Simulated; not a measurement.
# S3Ge4, r2SCAN: a self-consistent calculation at fixed positions

Program: an electronic-structure code (development build), plane waves with its own PAW datasets. The cell is a crystal's, with a point defect. It was generated, and needn't be a real material.

## Input

Lengths are in Å, energies in eV and positions fractional. Keys for the starting density, mixing and convergence are left out.

```yaml
crystal:
  lattice:
    - [10.286539, 0.026655, -0.182149]
    - [0.009272, 3.57395, 0.062085]
    - [-0.074712, 0.073205, 4.359605]
  atoms:
    - { symbol: S, position: [0.837393, 0.234995, 0.522427] }
    - { symbol: S, position: [0.625846, 0.736325, 0.007841] }
    - { symbol: S, position: [0.160934, 0.694358, 0.467735] }
    - { symbol: Ge, position: [0.128588, 0.225146, 0.113148] }
    - { symbol: Ge, position: [0.385575, 0.795214, 0.589475] }
    - { symbol: Ge, position: [0.636372, 0.325791, 0.344738] }
    - { symbol: Ge, position: [0.90059, 0.696773, 0.861643] }
kpoints:
  mp_grid: { grid: [2, 5, 4], shift: [0.5, 0.5, 0.5] }
magnetization:
  spin_polarized: false
scf:
  occupations: { method: gaussian, width: 0.0137 }
  lower_state_search: "off"
hamiltonian:
  pseudopotentials: { kind: paw }
  xc: r2scan
basis:
  ecutwfc: 500
```

## Result

- Free energy: -19927.1223 eV per cell, -2846.7318 eV per atom (its zero depends on the PAW datasets)
- Energy extrapolated to zero smearing: -19927.1219 eV per cell
- Valence electrons: 74
- k-points at the start of the run: 20
- Spin: not polarised

Electrons near each atom are the smooth valence density's integral over a sphere (radii in Å: S 1.32, Ge 1.40). The spheres may overlap, only waves up to 11 Å⁻¹ are summed, and the values aren't ionic charges.

| Atom | Electrons |
|---|---|
| S 1 | 5.48 |
| S 2 | 5.49 |
| S 3 | 5.39 |
| Ge 4 | 12.71 |
| Ge 5 | 12.45 |
| Ge 6 | 13.26 |
| Ge 7 | 12.69 |

Long-wave Fourier components of the smooth valence density, as its integral over the cell times exp(-iG·r), in electrons:

| h k l | d, Å | Re | Im |
|---|---|---|---|
| 1 0 0 | 10.282 | 3.18 | 3.43 |
| 2 0 0 | 5.141 | -0.87 | -5.22 |
| 0 0 1 | 4.356 | -3.89 | -2.53 |
| 1 0 -1 | 4.062 | 16.4 | -1.25 |
| 1 0 1 | 3.961 | 15.8 | 5.49 |
| 0 1 0 | 3.572 | -4.80 | 3.26 |
| 3 0 0 | 3.427 | -0.53 | 2.21 |
| 2 0 -1 | 3.382 | 32.8 | -12.1 |
| 1 1 0 | 3.381 | 2.34 | -10.3 |
| 1 -1 0 | 3.368 | -4.15 | -4.80 |
| 2 0 1 | 3.267 | -24.4 | -2.60 |
| 2 1 0 | 2.942 | -28.2 | 9.42 |
| 2 -1 0 | 2.925 | 28.5 | -1.98 |
| 0 1 1 | 2.810 | -23.4 | 0.27 |

This state isn't known to be the ground state.
